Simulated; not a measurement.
# P4O10, a composed functional: a self-consistent calculation at fixed positions

Program: an electronic-structure code (development build), plane waves with its own PAW datasets. The cell is strained, with displaced atoms. It was generated, and needn't be a real material.

## Input

Lengths are in Å, energies in eV and positions fractional. Keys for the starting density, mixing and convergence are left out.

```yaml
crystal:
  lattice:
    - [-0.001133, 4.085018, 2.651706]
    - [0.005343, -4.087483, 2.655505]
    - [8.213127, -0.005277, -2.647083]
  atoms:
    - { symbol: P, position: [0.351875, 0.004624, 0.350224] }
    - { symbol: P, position: [0.64036, 0.975686, 0.655787] }
    - { symbol: P, position: [0.752511, 0.935132, 0.162228] }
    - { symbol: P, position: [0.754385, 0.599999, 0.839103] }
    - { symbol: O, position: [0.506353, 0.343007, 0.39121] }
    - { symbol: O, position: [0.978572, 0.118034, 0.610351] }
    - { symbol: O, position: [0.844962, 0.189577, 0.095896] }
    - { symbol: O, position: [0.084799, 0.758232, 0.885743] }
    - { symbol: O, position: [0.450486, 0.816125, 0.239103] }
    - { symbol: O, position: [0.607323, 0.243166, 0.769739] }
    - { symbol: O, position: [0.986856, 0.843115, 0.275372] }
    - { symbol: O, position: [0.578011, 0.715075, 0.718573] }
    - { symbol: O, position: [0.36492, 0.839915, 0.49369] }
    - { symbol: O, position: [0.611126, 0.607825, 0.008572] }
kpoints:
  mp_grid: { grid: [4, 4, 3], shift: [0.0, 0.5, 0.0] }
magnetization:
  spin_polarized: false
scf:
  occupations: { method: fermi_dirac }
  lower_state_search: "off"
hamiltonian:
  pseudopotentials: { kind: paw }
  xc: { exchange: { pbe: 0.16, b88: 0.84 }, correlation: lda }
basis:
  ecutwfc: 420
```

## Result

- Free energy: -8856.4995 eV per cell, -632.6071 eV per atom (its zero depends on the PAW datasets)
- Energy extrapolated to zero smearing: -8856.4995 eV per cell
- Valence electrons: 80
- k-points at the start of the run: 24
- Spin: not polarised

Electrons near each atom are the smooth valence density's integral over a sphere (radii in Å: P 1.39, O 0.95). The spheres may overlap, only waves up to 11 Å⁻¹ are summed, and the values aren't ionic charges.

| Atom | Electrons |
|---|---|
| P 1 | 9.96 |
| P 2 | 9.46 |
| P 3 | 8.91 |
| P 4 | 9.39 |
| O 5 | 5.92 |
| O 6 | 5.71 |
| O 7 | 5.98 |
| O 8 | 5.96 |
| O 9 | 6.11 |
| O 10 | 6.11 |
| O 11 | 6.03 |
| O 12 | 6.28 |
| O 13 | 6.07 |
| O 14 | 5.87 |

Long-wave Fourier components of the smooth valence density, as its integral over the cell times exp(-iG·r), in electrons:

| h k l | d, Å | Re | Im |
|---|---|---|---|
| 0 0 1 | 8.215 | -1.15 | 0.03 |
| 0 1 0 | 4.300 | 11.4 | 11.8 |
| 0 1 -1 | 4.295 | -10.7 | 10.2 |
| 1 0 0 | 4.295 | -11.2 | 11.7 |
| 1 0 -1 | 4.294 | 12.6 | 10.9 |
| 0 0 2 | 4.108 | -8.50 | 0.41 |
| 1 -1 0 | 4.086 | 0.29 | 0.02 |
| 1 -1 -1 | 3.661 | 1.75 | -1.66 |
| 1 -1 1 | 3.656 | 2.04 | 0.22 |
| 0 1 1 | 3.459 | -5.62 | -1.17 |
| 1 0 1 | 3.454 | 0.67 | 9.17 |
| 1 0 -2 | 3.453 | -7.24 | 0.14 |
| 0 1 -2 | 3.451 | 0.61 | 4.96 |
| 1 -1 -2 | 2.899 | -22.2 | 2.76 |

This state isn't known to be the ground state.
